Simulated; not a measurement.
# EuIn2As2, r2SCAN: a self-consistent calculation at fixed positions

Program: an electronic-structure code (development build), plane waves with its own PAW datasets. The cell is strained, with displaced atoms. It was generated, and needn't be a real material.

## Input

Lengths are in Å, energies in eV and positions fractional. Keys for the starting density, mixing and convergence are left out.

```yaml
crystal:
  lattice:
    - [2.0832, 3.717533, -0.018]
    - [-2.034012, 3.689134, -0.048227]
    - [0.046737, -2.548753, 8.678316]
  atoms:
    - { symbol: Eu, position: [0.501719, 0.486276, 0.492788] }
    - { symbol: In, position: [0.692525, 0.73763, 0.123192] }
    - { symbol: In, position: [0.290362, 0.295601, 0.871722] }
    - { symbol: As, position: [0.096429, 0.107974, 0.282666] }
    - { symbol: As, position: [0.875444, 0.91414, 0.72731] }
kpoints:
  mp_grid: { grid: [5, 5, 2], shift: [0.0, 0.0, 0.0] }
magnetization:
  spin_polarized: false
scf:
  occupations: { method: fermi_dirac, width: 0.0279 }
  lower_state_search: standard
hamiltonian:
  pseudopotentials: { kind: paw }
  xc: r2scan
basis:
  ecutwfc: 500
```

## Result

- Free energy: -29728.9539 eV per cell, -5945.7908 eV per atom (its zero depends on the PAW datasets)
- Energy extrapolated to zero smearing: -29728.9454 eV per cell
- Valence electrons: 73
- k-points at the start of the run: 26
- Spin: not polarised

Electrons near each atom are the smooth valence density's integral over a sphere (radii in Å: Eu 1.40, In 1.40, As 1.40). The spheres may overlap, only waves up to 11 Å⁻¹ are summed, and the values aren't ionic charges.

| Atom | Electrons |
|---|---|
| Eu 1 | 14.65 |
| In 2 | 11.38 |
| In 3 | 11.43 |
| As 4 | 14.17 |
| As 5 | 14.17 |

Long-wave Fourier components of the smooth valence density, as the integral over the cell of the density times exp(-iG·r), in electrons:

| h k l | d, Å | Re | Im |
|---|---|---|---|
| 0 0 1 | 8.655 | -3.53 | -0.28 |
| 0 0 2 | 4.327 | -10.7 | 2.57 |
| 1 1 -1 | 3.675 | 4.37 | 1.05 |
| 1 0 0 | 3.587 | 1.00 | 1.37 |
| 1 1 0 | 3.543 | 1.61 | 1.68 |
| 0 1 0 | 3.533 | 4.32 | -1.90 |
| 1 0 -1 | 3.483 | 6.63 | 0.13 |
| 0 1 -1 | 3.468 | 6.19 | 1.76 |
| 1 1 -2 | 3.242 | 5.54 | -1.80 |
| 1 0 1 | 3.167 | 1.28 | -0.06 |
| 0 1 1 | 3.104 | 4.05 | 2.01 |
| 1 1 1 | 2.989 | -43.9 | -0.41 |
| 0 1 -2 | 2.976 | -43.5 | 2.18 |
| 1 0 -2 | 2.963 | -42.3 | -2.19 |

This state isn't known to be the ground state. Spin polarisation was switched off, and a magnetic state may lie much lower.
